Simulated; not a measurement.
# CaMnO2, a composed functional: a self-consistent calculation at fixed positions

Program: an electronic-structure code (development build), plane waves with its own PAW datasets. The cell is a known structure type with other elements put in, then strained and with its atoms displaced. It was generated, and needn't be a real material.

## Input

Lengths are in Å, energies in eV and positions fractional. Keys for the starting density, mixing and convergence are left out.

```yaml
crystal:
  lattice:
    - [3.924739, 9.3e-05, 0.00031]
    - [9.3e-05, 3.924717, -5.8e-05]
    - [0.000268, -5.0e-05, 3.383691]
  atoms:
    - { symbol: Ca, position: [0.480584, 0.515783, 0.568789] }
    - { symbol: Mn, position: [0.982854, 0.982022, 0.044088], spin: 4.5 }
    - { symbol: O, position: [0.512985, 0.986977, 0.053549] }
    - { symbol: O, position: [0.004547, 0.549485, 0.029274] }
kpoints:
  mp_grid: { grid: [3, 3, 3], shift: [0, 0, 0] }
magnetization:
  spin_polarized: true
scf:
  occupations: { method: fermi_dirac, width: 0.015 }
  lower_state_search: full
hamiltonian:
  pseudopotentials: { kind: paw }
  xc:
    exchange: pbe
    correlation: pbe
    exx: { coeff: 0.17, omega: 0.126 }
basis:
  ecutwfc: 420
```

## Result

The hybrid ran on the mesh above. Its free energy and density were then corrected to a 5×5×5 mesh, by adding the change that a PBE run showed between the two meshes.

- Free energy: -6853.4077 eV per cell, -1713.3519 eV per atom (its zero depends on the PAW datasets)
- Valence electrons: 37
- Spin: collinear
- Total spin moment of the cell: about 3.7 μB

Electrons near each atom are the smooth valence density's integral over a sphere (radii in Å: Ca 1.40, Mn 1.40, O 0.95). The spheres may overlap, only waves up to 11 Å⁻¹ are summed, and the values aren't ionic charges. The spin moments are the program's own, from other spheres that don't overlap.

| Atom | Electrons | Spin moment, μB |
|---|---|---|
| Ca 1 | 8.46 | -0.01 |
| Mn 2 | 15.37 | 2.92 |
| O 3 | 5.73 | 0.04 |
| O 4 | 5.80 | 0.06 |

Long-wave Fourier components of the smooth valence density, as its integral over the cell times exp(-iG·r), in electrons:

| h k l | d, Å | Re | Im |
|---|---|---|---|
| 1 0 0 | 3.925 | 4.98 | 0.71 |
| 0 1 0 | 3.925 | 5.20 | 4.05 |
| 0 0 1 | 3.384 | 14.3 | -2.88 |
| 1 1 0 | 2.775 | 6.52 | 3.76 |
| 1 -1 0 | 2.775 | 6.60 | 0.59 |
| 1 0 1 | 2.563 | 14.0 | -2.25 |
| 0 1 -1 | 2.563 | 12.8 | 7.25 |
| 0 1 1 | 2.563 | 13.6 | -3.07 |
| 1 0 -1 | 2.562 | 12.8 | 5.63 |
| 1 1 1 | 2.146 | -1.63 | 3.89 |
| 1 -1 1 | 2.146 | -2.40 | -0.14 |
| 1 1 -1 | 2.146 | -2.93 | 1.52 |
| 1 -1 -1 | 2.146 | -1.67 | -2.32 |
| 2 0 0 | 1.962 | 16.5 | 1.76 |

This state isn't known to be the ground state.
